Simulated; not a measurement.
# W2Sb4, r2SCAN: a self-consistent calculation at fixed positions

Program: an electronic-structure code (development build), plane waves with its own PAW datasets. The cell is a known structure type with other elements put in, at an estimated volume. It was generated, and needn't be a real material.

## Input

Lengths are in Å, energies in eV and positions fractional. Keys for the starting density, mixing and convergence are left out.

```yaml
crystal:
  lattice:
    - [1.675418, 2.901908, 0.0]
    - [-1.675418, 2.901908, 0.0]
    - [0.0, 0.0, 13.30886]
  atoms:
    - { symbol: W, position: [0.33333, 0.33334, 0.25] }
    - { symbol: W, position: [0.66666, 0.66667, 0.75] }
    - { symbol: Sb, position: [0.33333, 0.33334, 0.621] }
    - { symbol: Sb, position: [0.66666, 0.66667, 0.121] }
    - { symbol: Sb, position: [0.33333, 0.33334, 0.879] }
    - { symbol: Sb, position: [0.66667, 0.66667, 0.379] }
kpoints:
  mp_grid: { grid: [6, 6, 2], shift: [0.0, 0.0, 0.0] }
magnetization:
  spin_polarized: false
scf:
  occupations: { method: gaussian, width: 0.0143 }
  lower_state_search: "off"
hamiltonian:
  pseudopotentials: { kind: paw }
  xc: r2scan
basis:
  ecutwfc: 500
```

## Result

- Free energy: -46786.1334 eV per cell, -7797.6889 eV per atom (its zero depends on the PAW datasets)
- Energy extrapolated to zero smearing: -46786.1328 eV per cell
- Valence electrons: 88
- k-points at the start of the run: 14
- Spin: not polarised

Electrons near each atom are the smooth valence density's integral over a sphere (radii in Å: W 1.40, Sb 1.40). The spheres may overlap, only waves up to 11 Å⁻¹ are summed, and the values aren't ionic charges.

| Atom | Electrons |
|---|---|
| W 1 | 12.92 |
| W 2 | 12.92 |
| Sb 3 | 13.42 |
| Sb 4 | 13.42 |
| Sb 5 | 13.42 |
| Sb 6 | 13.42 |

Long-wave Fourier components of the smooth valence density, as its integral over the cell times exp(-iG·r), in electrons:

| h k l | d, Å | Re | Im |
|---|---|---|---|
| 0 0 2 | 6.654 | -21.6 | 0.00 |
| 0 0 4 | 3.327 | -21.8 | 0.00 |
| 0 1 0 | 2.902 | -24.6 | 0.00 |
| 1 0 0 | 2.902 | -24.6 | 0.00 |
| 1 1 0 | 2.902 | -24.6 | 0.00 |
| 0 1 1 | 2.835 | 8.13 | 0.00 |
| 0 1 -1 | 2.835 | -8.13 | 0.00 |
| 1 0 1 | 2.835 | 8.13 | 0.00 |
| 1 0 -1 | 2.835 | -8.13 | 0.00 |
| 1 1 1 | 2.835 | -8.13 | 0.00 |
| 1 1 -1 | 2.835 | 8.13 | 0.00 |
| 0 1 2 | 2.660 | 5.49 | 0.00 |
| 0 1 -2 | 2.660 | 5.49 | 0.00 |
| 1 0 2 | 2.660 | 5.49 | 0.00 |

This state isn't known to be the ground state.
